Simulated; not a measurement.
# CaMn3C, a composed functional: a self-consistent calculation at fixed positions

Program: an electronic-structure code (development build), plane waves with its own PAW datasets. The cell is a known structure type with other elements put in, at an estimated volume. It was generated, and needn't be a real material.

## Input

Lengths are in Å, energies in eV and positions fractional. Keys for the starting density, mixing and convergence are left out.

```yaml
crystal:
  lattice:
    - [4.100375, 0.0, 0.0]
    - [0.0, 4.100375, 0.0]
    - [0.0, 0.0, 4.100375]
  atoms:
    - { symbol: Ca, position: [0.0, 0.0, 0.0] }
    - { symbol: Mn, position: [0.0, 0.5, 0.5] }
    - { symbol: Mn, position: [0.5, 0.0, 0.5] }
    - { symbol: Mn, position: [0.5, 0.5, 0.0] }
    - { symbol: C, position: [0.5, 0.5, 0.5] }
kpoints:
  mp_grid: { grid: [5, 5, 5], shift: [0.0, 0.0, 0.0] }
magnetization:
  spin_polarized: false
scf:
  occupations: { method: fermi_dirac }
  lower_state_search: "off"
hamiltonian:
  pseudopotentials: { kind: paw }
  xc: { exchange: { rpbe: 0.21, b88: 0.79 }, correlation: pbe }
basis:
  ecutwfc: 420
```

## Result

- Free energy: -13786.3187 eV per cell, -2757.2637 eV per atom (its zero depends on the PAW datasets)
- Energy extrapolated to zero smearing: -13786.1276 eV per cell
- Valence electrons: 59
- k-points at the start of the run: 10
- Spin: not polarised

Electrons near each atom are the smooth valence density's integral over a sphere (radii in Å: Ca 1.40, Mn 1.40, C 1.06). The spheres may overlap, only waves up to 11 Å⁻¹ are summed, and the values aren't ionic charges.

| Atom | Electrons |
|---|---|
| Ca 1 | 8.77 |
| Mn 2 | 14.67 |
| Mn 3 | 14.67 |
| Mn 4 | 14.67 |
| C 5 | 3.93 |

Long-wave Fourier components of the smooth valence density, as its integral over the cell times exp(-iG·r), in electrons:

| h k l | d, Å | Re | Im |
|---|---|---|---|
| 0 0 1 | 4.100 | -8.04 | 0.00 |
| 0 1 0 | 4.100 | -8.04 | 0.00 |
| 1 0 0 | 4.100 | -8.04 | 0.00 |
| 0 1 1 | 2.899 | -2.45 | 0.00 |
| 0 1 -1 | 2.899 | -2.45 | 0.00 |
| 1 0 1 | 2.899 | -2.45 | 0.00 |
| 1 0 -1 | 2.899 | -2.45 | 0.00 |
| 1 1 0 | 2.899 | -2.45 | 0.00 |
| 1 -1 0 | 2.899 | -2.45 | 0.00 |
| 1 1 1 | 2.367 | 29.0 | 0.00 |
| 1 1 -1 | 2.367 | 29.0 | 0.00 |
| 1 -1 1 | 2.367 | 29.0 | 0.00 |
| 1 -1 -1 | 2.367 | 29.0 | 0.00 |
| 0 0 2 | 2.050 | 27.9 | 0.00 |

This state isn't known to be the ground state.
